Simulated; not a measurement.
# Ag7O8N, PBE: a self-consistent calculation at fixed positions

Program: an electronic-structure code (development build), plane waves with its own PAW datasets. The cell is disordered. It was generated, and needn't be a real material.

## Input

Lengths are in Å, energies in eV and positions fractional. Keys for the starting density, mixing and convergence are left out.

```yaml
crystal:
  lattice:
    - [5.753344, -0.522664, -0.934468]
    - [0.14352, 6.173591, -0.043177]
    - [1.214657, -0.168703, 7.170825]
  atoms:
    - { symbol: Ag, position: [0.184684, 0.583177, 0.889528] }
    - { symbol: O, position: [0.940215, 0.881837, 0.279233] }
    - { symbol: O, position: [0.261187, 0.78451, 0.19145] }
    - { symbol: O, position: [0.281315, 0.35283, 0.608807] }
    - { symbol: O, position: [0.084933, 0.1948, 0.793927] }
    - { symbol: O, position: [0.49288, 0.364161, 0.368778] }
    - { symbol: O, position: [0.535187, 0.105122, 0.513592] }
    - { symbol: O, position: [0.615531, 0.945296, 0.283591] }
    - { symbol: O, position: [0.23979, 0.557408, 0.382159] }
    - { symbol: "N", position: [0.985011, 0.575783, 0.200975] }
    - { symbol: Ag, position: [0.918843, 0.27197, 0.426692] }
    - { symbol: Ag, position: [0.657446, 0.693345, 0.551054] }
    - { symbol: Ag, position: [0.677294, 0.76105, 0.974019] }
    - { symbol: Ag, position: [0.166272, 0.89109, 0.571601] }
    - { symbol: Ag, position: [0.256589, 0.178308, 0.11201] }
    - { symbol: Ag, position: [0.763704, 0.276937, 0.012315] }
kpoints:
  mp_grid: { grid: [3, 3, 3], shift: [0.5, 0.5, 0.5] }
magnetization:
  spin_polarized: false
scf:
  occupations: { method: fermi_dirac }
  lower_state_search: "off"
hamiltonian:
  pseudopotentials: { kind: paw }
  xc: pbe
basis:
  ecutwfc: 420
```

## Result

- Free energy: -58020.8667 eV per cell, -3626.3042 eV per atom (its zero depends on the PAW datasets)
- Energy extrapolated to zero smearing: -58020.7053 eV per cell
- Valence electrons: 186
- k-points at the start of the run: 14
- Spin: not polarised

Electrons near each atom are the smooth valence density's integral over a sphere (radii in Å: Ag 1.40, O 0.95, N 1.02). The spheres may overlap, only waves up to 11 Å⁻¹ are summed, and the values aren't ionic charges.

| Atom | Electrons |
|---|---|
| Ag 1 | 17.79 |
| O 2 | 5.26 |
| O 3 | 5.26 |
| O 4 | 5.23 |
| O 5 | 5.31 |
| O 6 | 5.25 |
| O 7 | 5.24 |
| O 8 | 5.25 |
| O 9 | 5.24 |
| N 10 | 4.23 |
| Ag 11 | 17.78 |
| Ag 12 | 17.74 |
| Ag 13 | 17.78 |
| Ag 14 | 17.77 |
| Ag 15 | 17.77 |
| Ag 16 | 17.79 |

Long-wave Fourier components of the smooth valence density, as its integral over the cell times exp(-iG·r), in electrons:

| h k l | d, Å | Re | Im |
|---|---|---|---|
| 0 0 1 | 7.272 | -1.89 | -12.5 |
| 0 1 0 | 6.160 | -3.43 | 0.96 |
| 1 0 0 | 5.840 | 12.1 | -4.83 |
| 0 1 -1 | 4.761 | 7.74 | 2.56 |
| 0 1 1 | 4.642 | -24.4 | -14.4 |
| 1 0 1 | 4.569 | 5.13 | 2.86 |
| 1 0 -1 | 4.537 | -6.83 | 2.34 |
| 1 -1 0 | 4.383 | 1.81 | 12.9 |
| 1 1 0 | 4.107 | -5.01 | -14.2 |
| 1 -1 1 | 3.794 | -11.4 | 10.9 |
| 1 -1 -1 | 3.715 | -1.72 | 0.72 |
| 0 0 2 | 3.636 | 47.2 | -1.16 |
| 1 1 -1 | 3.595 | -14.7 | 7.79 |
| 1 1 1 | 3.558 | -11.4 | 11.8 |

This state isn't known to be the ground state.
